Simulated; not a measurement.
# O4Ta4N4F, PBEsol: a self-consistent calculation at fixed positions

Program: an electronic-structure code (development build), plane waves with its own PAW datasets. The cell is a crystal's, with a point defect. It was generated, and needn't be a real material.

## Input

Lengths are in Å, energies in eV and positions fractional. Keys for the starting density, mixing and convergence are left out.

```yaml
crystal:
  lattice:
    - [5.072636, -0.085197, -0.086363]
    - [-0.086222, 5.184315, -0.15128]
    - [-0.988431, -0.138388, 5.104704]
  atoms:
    - { symbol: O, position: [0.06149, 0.325007, 0.34463] }
    - { symbol: O, position: [0.944149, 0.825906, 0.157422] }
    - { symbol: O, position: [0.943594, 0.671947, 0.663224] }
    - { symbol: O, position: [0.065967, 0.174188, 0.842273] }
    - { symbol: Ta, position: [0.299874, 0.042995, 0.209814] }
    - { symbol: Ta, position: [0.712664, 0.54405, 0.293958] }
    - { symbol: Ta, position: [0.705081, 0.941257, 0.794535] }
    - { symbol: Ta, position: [0.282185, 0.462055, 0.706957] }
    - { symbol: "N", position: [0.43068, 0.740836, 0.480773] }
    - { symbol: "N", position: [0.544392, 0.242811, 0.009353] }
    - { symbol: "N", position: [0.549444, 0.256203, 0.516718] }
    - { symbol: "N", position: [0.44011, 0.749511, 0.981607] }
    - { symbol: F, position: [0.161237, 0.948616, 0.748385] }
kpoints:
  mp_grid: { grid: [4, 4, 4], shift: [0.5, 0.5, 0.0] }
magnetization:
  spin_polarized: false
scf:
  occupations: { method: gaussian, width: 0.0783 }
  lower_state_search: "off"
hamiltonian:
  pseudopotentials: { kind: paw }
  xc: pbesol
total_charge: -1
basis:
  ecutwfc: 420
```

## Result

- Free energy: -43771.6396 eV per cell, -3367.0492 eV per atom (its zero depends on the PAW datasets)
- Energy extrapolated to zero smearing: -43771.6355 eV per cell
- Valence electrons: 104
- k-points at the start of the run: 32
- Spin: not polarised

Electrons near each atom are the smooth valence density's integral over a sphere (radii in Å: O 0.95, Ta 1.40, N 1.02, F 0.96). The spheres may overlap, only waves up to 11 Å⁻¹ are summed, and the values aren't ionic charges.

| Atom | Electrons |
|---|---|
| O 1 | 5.78 |
| O 2 | 5.78 |
| O 3 | 5.85 |
| O 4 | 5.98 |
| Ta 5 | 11.76 |
| Ta 6 | 11.57 |
| Ta 7 | 11.67 |
| Ta 8 | 11.89 |
| N 9 | 5.07 |
| N 10 | 5.08 |
| N 11 | 5.04 |
| N 12 | 5.16 |
| F 13 | 7.01 |

Long-wave Fourier components of the smooth valence density, as its integral over the cell times exp(-iG·r), in electrons:

| h k l | d, Å | Re | Im |
|---|---|---|---|
| 0 1 0 | 5.175 | 5.21 | 3.32 |
| 0 0 1 | 5.080 | -0.17 | 6.48 |
| 1 0 0 | 4.960 | -3.21 | -6.67 |
| 1 0 -1 | 3.989 | -5.76 | -3.05 |
| 0 1 -1 | 3.740 | 16.3 | -4.41 |
| 1 -1 0 | 3.663 | 9.87 | -5.76 |
| 0 1 1 | 3.521 | 10.5 | 5.18 |
| 1 1 0 | 3.504 | -5.88 | -3.30 |
| 1 0 1 | 3.229 | 4.38 | 3.43 |
| 1 1 -1 | 3.177 | 19.7 | -3.25 |
| 1 -1 -1 | 3.142 | 19.1 | -1.61 |
| 1 -1 1 | 2.826 | -11.9 | 1.34 |
| 1 1 1 | 2.660 | -12.9 | 3.50 |
| 0 2 0 | 2.587 | 0.40 | 3.04 |

This state isn't known to be the ground state.
